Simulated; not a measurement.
# HSnCdCa, PBE: a self-consistent calculation at fixed positions

Program: an electronic-structure code (development build), plane waves with its own PAW datasets. The cell is a known structure type with other elements put in, then strained and with its atoms displaced. It was generated, and needn't be a real material.

## Input

Lengths are in Å, energies in eV and positions fractional. Keys for the starting density, mixing and convergence are left out.

```yaml
crystal:
  lattice:
    - [2.295067, 4.015632, -0.000319]
    - [-2.282778, 4.008537, -0.015702]
    - [0.017427, -0.010479, 5.271842]
  atoms:
    - { symbol: H, position: [0.671536, 0.657826, 0.960671] }
    - { symbol: Sn, position: [0.335578, 0.335839, 0.446509] }
    - { symbol: Cd, position: [0.653065, 0.666127, 0.616385] }
    - { symbol: Ca, position: [0.004778, 0.992094, 0.003444] }
kpoints:
  mp_grid: { grid: [5, 5, 4], shift: [0.5, 0.0, 0.0] }
magnetization:
  spin_polarized: false
scf:
  occupations: { method: fermi_dirac }
  lower_state_search: "off"
hamiltonian:
  pseudopotentials: { kind: paw }
  xc: pbe
basis:
  ecutwfc: 420
```

## Result

- Free energy: -16112.0572 eV per cell, -4028.0143 eV per atom (its zero depends on the PAW datasets)
- Energy extrapolated to zero smearing: -16112.0219 eV per cell
- Valence electrons: 45
- k-points at the start of the run: 51
- Spin: not polarised

Electrons near each atom are the smooth valence density's integral over a sphere (radii in Å: H 0.66, Sn 1.40, Cd 1.40, Ca 1.40). The spheres may overlap, only waves up to 11 Å⁻¹ are summed, and the values aren't ionic charges.

| Atom | Electrons |
|---|---|
| H 1 | 0.62 |
| Sn 2 | 12.26 |
| Cd 3 | 18.90 |
| Ca 4 | 8.29 |

Long-wave Fourier components of the smooth valence density, as its integral over the cell times exp(-iG·r), in electrons:

| h k l | d, Å | Re | Im |
|---|---|---|---|
| 0 0 1 | 5.272 | -15.0 | 7.81 |
| 1 1 0 | 4.012 | -5.05 | -6.01 |
| 1 0 0 | 3.982 | -7.80 | 4.78 |
| 0 1 0 | 3.971 | -6.78 | 5.99 |
| 1 1 -1 | 3.199 | 2.54 | 4.60 |
| 1 1 1 | 3.187 | 24.8 | -0.96 |
| 0 1 -1 | 3.184 | 25.4 | 2.27 |
| 1 0 1 | 3.183 | 5.30 | -5.22 |
| 1 0 -1 | 3.171 | 25.7 | 2.92 |
| 0 1 1 | 3.160 | 4.09 | -4.61 |
| 0 0 2 | 2.636 | 12.5 | -7.58 |
| 2 1 0 | 2.312 | 21.8 | 1.56 |
| 1 2 0 | 2.306 | 21.8 | 1.06 |
| 1 -1 0 | 2.289 | 21.7 | 0.50 |

This state isn't known to be the ground state.
